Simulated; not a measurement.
# Sr2MoMgO6, a composed functional: a self-consistent calculation at fixed positions

Program: an electronic-structure code (development build), plane waves with its own PAW datasets. The cell matches entry 4001302 of the Crystallography Open Database, at 0.975 times its volume per atom.

## Input

Lengths are in Å, energies in eV and positions fractional. Keys for the starting density, mixing and convergence are left out.

```yaml
crystal:
  lattice:
    - [0.000367, 5.518957, 0.0]
    - [5.519492, 0.0, 0.0]
    - [2.758031, 2.758844, -3.92603]
  atoms:
    - { symbol: Sr, position: [0.2477, 0.7505, 0.5028] }
    - { symbol: Sr, position: [0.7523, 0.2495, 0.4972] }
    - { symbol: Mo, position: [0.0, 0.0, 0.0] }
    - { symbol: Mg, position: [0.5, 0.5, 0.0] }
    - { symbol: O, position: [0.25133, 0.23293, 0.51034] }
    - { symbol: O, position: [0.74867, 0.76707, 0.48966] }
    - { symbol: O, position: [0.20984, 0.26875, 0.009] }
    - { symbol: O, position: [0.79016, 0.73125, 0.991] }
    - { symbol: O, position: [0.27428, 0.78411, 0.98446] }
    - { symbol: O, position: [0.72572, 0.21589, 0.01554] }
kpoints:
  mp_grid: { grid: [2, 2, 3], shift: [0, 0, 0] }
magnetization:
  spin_polarized: false
scf:
  occupations: { method: methfessel_paxton, width: 0.028 }
hamiltonian:
  pseudopotentials: { kind: paw }
  xc: { preset: r2scan0, exx: 0.277 }
basis:
  ecutwfc: 500
```

## Result

The hybrid ran on the mesh above. Its free energy and density were then corrected to a 4×4×5 mesh, by adding the change that an r2SCAN run showed between the two meshes.

- Free energy: -17423.5673 eV per cell, -1742.3567 eV per atom (its zero depends on the PAW datasets)
- Valence electrons: 80
- k-points at the start of the run: 8
- Spin: not polarised

Electrons near each atom are the smooth valence density's integral over a sphere (radii in Å: Sr 1.40, Mo 1.40, Mg 1.40, O 0.95). The spheres may overlap, only waves up to 11 Å⁻¹ are summed, and the values aren't ionic charges.

| Atom | Electrons |
|---|---|
| Sr 1 | 8.03 |
| Sr 2 | 8.03 |
| Mo 3 | 13.66 |
| Mg 4 | 10.14 |
| O 5 | 5.81 |
| O 6 | 5.81 |
| O 7 | 5.82 |
| O 8 | 5.82 |
| O 9 | 5.81 |
| O 10 | 5.81 |

Long-wave Fourier components of the smooth valence density, as the integral over the cell of the density times exp(-iG·r), in electrons:

| h k l | d, Å | Re | Im |
|---|---|---|---|
| 0 1 0 | 4.516 | 4.05 | 0.00 |
| 1 0 0 | 4.516 | 2.97 | 0.00 |
| 1 0 1 | 4.515 | 4.17 | 0.00 |
| 0 1 1 | 4.514 | 0.43 | 0.00 |
| 0 0 1 | 3.926 | 15.4 | 0.00 |
| 1 1 1 | 3.903 | 15.1 | 0.00 |
| 1 -1 0 | 3.903 | 14.7 | 0.00 |
| 1 1 0 | 2.768 | 12.9 | 0.00 |
| 1 -1 1 | 2.768 | 13.2 | 0.00 |
| 1 -1 -1 | 2.768 | 12.6 | 0.00 |
| 1 1 2 | 2.767 | 13.2 | 0.00 |
| 0 2 1 | 2.760 | 14.0 | 0.00 |
| 2 0 1 | 2.760 | 14.3 | 0.00 |
| 0 1 -1 | 2.365 | -0.18 | 0.00 |

This state isn't known to be the ground state.
